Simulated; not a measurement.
# Cl, PBE: a self-consistent calculation at fixed positions

Program: an electronic-structure code (development build), plane waves with its own PAW datasets. The system is an isolated atom, molecule or cluster in a periodic box.

## Input

Lengths are in Å, energies in eV and positions fractional. Keys for the starting density, mixing and convergence are left out.

```yaml
crystal:
  lattice:
    - [5.306409, 0.0, 0.0]
    - [0.0, 5.777608, 0.0]
    - [0.0, 0.0, 6.975098]
  atoms:
    - { symbol: Cl, position: [0.767896, 0.679422, 0.657261] }
kpoints:
  mp_grid: { grid: [1, 1, 1], shift: [0.0, 0.0, 0.0] }
magnetization:
  spin_polarized: false
scf:
  occupations: { method: fermi_dirac }
  lower_state_search: "off"
hamiltonian:
  pseudopotentials: { kind: paw }
  xc: pbe
basis:
  ecutwfc: 420
```

## Result

- Free energy: -1077.8756 eV per cell, -1077.8756 eV per atom (its zero depends on the PAW datasets)
- Energy extrapolated to zero smearing: -1077.7406 eV per cell
- Valence electrons: 7
- k-points at the start of the run: 1
- Spin: not polarised

Electrons near each atom are the smooth valence density's integral over a sphere (radii in Å: Cl 1.28). The spheres may overlap, only waves up to 11 Å⁻¹ are summed, and the values aren't ionic charges.

| Atom | Electrons |
|---|---|
| Cl 1 | 5.83 |

Long-wave Fourier components of the smooth valence density, as its integral over the cell times exp(-iG·r), in electrons:

| h k l | d, Å | Re | Im |
|---|---|---|---|
| 0 0 1 | 6.975 | -3.35 | 5.08 |
| 0 1 0 | 5.778 | -2.46 | 5.17 |
| 1 0 0 | 5.306 | 0.62 | 5.50 |
| 0 1 1 | 4.449 | -2.59 | -4.28 |
| 0 1 -1 | 4.449 | 4.95 | -0.69 |
| 1 0 1 | 4.223 | -4.31 | -2.19 |
| 1 0 -1 | 4.223 | 3.71 | -3.10 |
| 1 1 0 | 3.908 | -4.31 | -1.48 |
| 1 -1 0 | 3.908 | 3.87 | -2.40 |
| 0 0 2 | 3.487 | -1.60 | -3.73 |
| 1 1 1 | 3.409 | 3.16 | -2.44 |
| 1 1 -1 | 3.409 | 0.99 | 3.86 |
| 1 -1 1 | 3.409 | -0.11 | 3.99 |
| 1 -1 -1 | 3.409 | -3.62 | -1.67 |

This state isn't known to be the ground state.
